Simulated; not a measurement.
# S8Cr5Hg, PBE +U: a self-consistent calculation at fixed positions

Program: an electronic-structure code (development build), plane waves with its own PAW datasets. The cell is a known structure type with other elements put in, at an estimated volume. It was generated, and needn't be a real material.

## Input

Lengths are in Å, energies in eV and positions fractional. Keys for the starting density, mixing and convergence are left out.

```yaml
crystal:
  lattice:
    - [0.0, 3.368034, 0.0]
    - [8.709342, -1.684017, 0.0]
    - [2.14296, 0.0, -8.215192]
  atoms:
    - { symbol: S, position: [0.2406, 0.4812, 0.8409] }
    - { symbol: S, position: [0.7594, 0.5188, 0.1591] }
    - { symbol: Cr, position: [0.0, 0.0, 0.0] }
    - { symbol: Cr, position: [0.2947, 0.5894, 0.3356] }
    - { symbol: Cr, position: [0.7053, 0.4106, 0.6644] }
    - { symbol: S, position: [0.5749, 0.1498, 0.8441] }
    - { symbol: S, position: [0.4251, 0.8502, 0.1559] }
    - { symbol: Cr, position: [0.3408, 0.6816, 0.9839] }
    - { symbol: Cr, position: [0.6592, 0.3184, 0.0161] }
    - { symbol: Hg, position: [0.5, 0.0, 0.5] }
    - { symbol: S, position: [0.1712, 0.3424, 0.5111] }
    - { symbol: S, position: [0.8288, 0.6576, 0.4889] }
    - { symbol: S, position: [0.0885, 0.177, 0.166] }
    - { symbol: S, position: [0.9115, 0.823, 0.834] }
kpoints:
  mp_grid: { grid: [5, 2, 3], shift: [0.0, 0.0, 0.0] }
magnetization:
  spin_polarized: false
scf:
  occupations: { method: fermi_dirac }
  lower_state_search: "off"
hamiltonian:
  pseudopotentials: { kind: paw }
  xc: pbe
  hubbard:
    projectors: all-electron-ortho-atomic
    sites: [{ species: Cr, l: d, u: 4.52, j: 0.57 }]
basis:
  ecutwfc: 420
```

## Result

- Free energy: -37901.9020 eV per cell, -2707.2787 eV per atom (its zero depends on the PAW datasets)
- Energy extrapolated to zero smearing: -37901.7707 eV per cell
- Valence electrons: 138
- k-points at the start of the run: 16
- Spin: not polarised

Electrons near each atom are the smooth valence density's integral over a sphere (radii in Å: S 1.32, Cr 1.40, Hg 1.40). The spheres may overlap, only waves up to 11 Å⁻¹ are summed, and the values aren't ionic charges.

| Atom | Electrons |
|---|---|
| S 1 | 5.52 |
| S 2 | 5.52 |
| Cr 3 | 13.76 |
| Cr 4 | 13.71 |
| Cr 5 | 13.71 |
| S 6 | 5.52 |
| S 7 | 5.52 |
| Cr 8 | 13.75 |
| Cr 9 | 13.75 |
| Hg 10 | 18.45 |
| S 11 | 5.46 |
| S 12 | 5.46 |
| S 13 | 5.44 |
| S 14 | 5.44 |

Eigenvalues of the Hubbard occupation matrices (for one spin):

- Cr 3 3d: 0.23 0.30 0.46 0.57 0.94
- Cr 4 3d: 0.18 0.28 0.43 0.67 0.94
- Cr 5 3d: 0.18 0.28 0.43 0.67 0.94
- Cr 8 3d: 0.19 0.34 0.37 0.75 0.87
- Cr 9 3d: 0.19 0.34 0.37 0.75 0.87

Long-wave Fourier components of the smooth valence density, as its integral over the cell times exp(-iG·r), in electrons:

| h k l | d, Å | Re | Im |
|---|---|---|---|
| 0 1 0 | 8.427 | -6.81 | 0.00 |
| 0 0 1 | 8.215 | 13.5 | 0.00 |
| 0 1 1 | 6.803 | 10.7 | 0.00 |
| 0 1 -1 | 5.257 | -8.58 | 0.00 |
| 0 2 0 | 4.214 | 19.0 | 0.00 |
| 0 2 1 | 4.205 | -37.1 | 0.00 |
| 0 1 2 | 4.125 | 7.13 | 0.00 |
| 0 0 2 | 4.108 | 35.4 | 0.00 |
| 0 2 -1 | 3.416 | -3.58 | 0.00 |
| 0 2 2 | 3.402 | 24.2 | 0.00 |
| 0 1 -2 | 3.372 | 33.3 | 0.00 |
| 1 0 0 | 3.303 | -16.7 | 0.00 |
| 1 -1 0 | 3.303 | -16.7 | 0.00 |
| 1 0 1 | 3.118 | -1.66 | 0.00 |

A later search on this cell and these settings reached a lower state, so the state above isn't the ground state.
